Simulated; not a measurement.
# Ni4As4S4, a composed functional: a self-consistent calculation at fixed positions

Program: an electronic-structure code (development build), plane waves with its own PAW datasets. The cell is a known structure type with other elements put in, then strained and with its atoms displaced. It was generated, and needn't be a real material.

## Input

Lengths are in Å, energies in eV and positions fractional. Keys for the starting density, mixing and convergence are left out.

```yaml
crystal:
  lattice:
    - [5.692797, -0.100499, 0.017932]
    - [-0.100499, 5.440381, -0.032288]
    - [0.017932, -0.032288, 5.652164]
  atoms:
    - { symbol: Ni, position: [0.997731, 0.003929, 0.012397] }
    - { symbol: Ni, position: [0.004553, 0.994218, 0.509495] }
    - { symbol: Ni, position: [0.505301, 0.016911, 0.510167] }
    - { symbol: Ni, position: [0.482033, 0.992758, 0.008321] }
    - { symbol: As, position: [0.385507, 0.389625, 0.378957] }
    - { symbol: As, position: [0.617941, 0.618022, 0.883467] }
    - { symbol: As, position: [0.113363, 0.375905, 0.884649] }
    - { symbol: As, position: [0.883655, 0.621709, 0.367459] }
    - { symbol: S, position: [0.612455, 0.379576, 0.612021] }
    - { symbol: S, position: [0.378726, 0.635309, 0.121318] }
    - { symbol: S, position: [0.883149, 0.369856, 0.112599] }
    - { symbol: S, position: [0.124425, 0.61537, 0.612752] }
kpoints:
  mp_grid: { grid: [3, 4, 3], shift: [0.5, 0.0, 0.5] }
magnetization:
  spin_polarized: false
scf:
  occupations: { method: methfessel_paxton, width: 0.0937 }
  lower_state_search: "off"
hamiltonian:
  pseudopotentials: { kind: paw }
  xc:
    exchange: { pbe: { weight: 1.0, kappa: 0.907, mu: 0.2058 } }
    correlation: lda
basis:
  ecutwfc: 420
```

## Result

- Free energy: -46656.7203 eV per cell, -3888.0600 eV per atom (its zero depends on the PAW datasets)
- Energy extrapolated to zero smearing: -46656.7182 eV per cell
- Valence electrons: 156
- k-points at the start of the run: 19
- Spin: not polarised

Electrons near each atom are the smooth valence density's integral over a sphere (radii in Å: Ni 1.38, As 1.40, S 1.32). The spheres may overlap, only waves up to 11 Å⁻¹ are summed, and the values aren't ionic charges.

| Atom | Electrons |
|---|---|
| Ni 1 | 17.64 |
| Ni 2 | 17.53 |
| Ni 3 | 17.63 |
| Ni 4 | 17.65 |
| As 5 | 15.41 |
| As 6 | 15.24 |
| As 7 | 15.41 |
| As 8 | 15.23 |
| S 9 | 6.56 |
| S 10 | 6.45 |
| S 11 | 6.60 |
| S 12 | 6.23 |

Long-wave Fourier components of the smooth valence density, as the integral over the cell of the density times exp(-iG·r), in electrons:

| h k l | d, Å | Re | Im |
|---|---|---|---|
| 1 0 0 | 5.690 | 0.12 | -1.51 |
| 0 0 1 | 5.652 | 1.06 | -1.59 |
| 0 1 0 | 5.438 | 14.4 | -0.48 |
| 1 0 1 | 4.022 | 1.26 | -1.72 |
| 1 -1 0 | 4.004 | 14.6 | -1.69 |
| 1 0 -1 | 3.998 | 0.94 | -0.13 |
| 0 1 -1 | 3.941 | -1.21 | 0.27 |
| 0 1 1 | 3.896 | 1.35 | 1.94 |
| 1 1 0 | 3.862 | -13.1 | -0.97 |
| 1 -1 1 | 3.287 | -10.8 | 20.9 |
| 1 -1 -1 | 3.248 | 10.3 | 21.3 |
| 1 1 -1 | 3.195 | -11.9 | -25.0 |
| 1 1 1 | 3.183 | 9.24 | -25.6 |
| 2 0 0 | 2.845 | 58.0 | 1.74 |

This state isn't known to be the ground state. Spin polarisation was switched off, and a magnetic state may lie much lower.
